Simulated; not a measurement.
# Bi3B2, PBE: a self-consistent calculation at fixed positions

Program: an electronic-structure code (development build), plane waves with its own PAW datasets. The cell is a known structure type with other elements put in, at an estimated volume. It was generated, and needn't be a real material.

## Input

Lengths are in Å, energies in eV and positions fractional. Keys for the starting density, mixing and convergence are left out.

```yaml
crystal:
  lattice:
    - [-2.069005, 3.430308, 4.28606]
    - [4.13801, 0.0, 0.0]
    - [2.069005, 3.430308, -4.28606]
  atoms:
    - { symbol: Bi, position: [0.0, 0.0, 0.0] }
    - { symbol: Bi, position: [0.7032, 0.5, 0.7032] }
    - { symbol: Bi, position: [0.2968, 0.5, 0.2968] }
    - { symbol: B, position: [0.7245, 0.2245, 0.2755] }
    - { symbol: B, position: [0.2755, 0.7755, 0.7245] }
kpoints:
  mp_grid: { grid: [4, 5, 4], shift: [0.0, 0.5, 0.0] }
magnetization:
  spin_polarized: false
scf:
  occupations: { method: cold, width: 0.036 }
  lower_state_search: "off"
hamiltonian:
  pseudopotentials: { kind: paw }
  xc: pbe
basis:
  ecutwfc: 420
```

## Result

- Free energy: -37492.4342 eV per cell, -7498.4868 eV per atom (its zero depends on the PAW datasets)
- Energy extrapolated to zero smearing: -37492.4339 eV per cell
- Valence electrons: 51
- k-points at the start of the run: 27
- Spin: not polarised

Electrons near each atom are the smooth valence density's integral over a sphere (radii in Å: Bi 1.40, B 1.15). The spheres may overlap, only waves up to 11 Å⁻¹ are summed, and the values aren't ionic charges.

| Atom | Electrons |
|---|---|
| Bi 1 | 12.91 |
| Bi 2 | 12.87 |
| Bi 3 | 12.87 |
| B 4 | 2.05 |
| B 5 | 2.05 |

Long-wave Fourier components of the smooth valence density, as its integral over the cell times exp(-iG·r), in electrons:

| h k l | d, Å | Re | Im |
|---|---|---|---|
| 0 0 1 | 5.356 | 4.27 | 0.00 |
| 1 0 0 | 5.356 | 4.27 | 0.00 |
| 1 0 -1 | 4.286 | 28.0 | 0.00 |
| 0 1 0 | 3.727 | -9.05 | 0.00 |
| 1 -1 -1 | 3.727 | -9.04 | 0.00 |
| 0 1 1 | 3.543 | 11.4 | 0.00 |
| 1 -1 0 | 3.543 | 11.4 | 0.00 |
| 1 0 1 | 3.430 | -2.94 | 0.00 |
| 0 1 -1 | 2.731 | 13.1 | 0.00 |
| 1 1 0 | 2.731 | 13.1 | 0.00 |
| 1 -1 -2 | 2.731 | 13.0 | 0.00 |
| 2 -1 -1 | 2.731 | 13.0 | 0.00 |
| 0 0 2 | 2.678 | -6.35 | 0.00 |
| 2 0 0 | 2.678 | -6.35 | 0.00 |

This state isn't known to be the ground state.
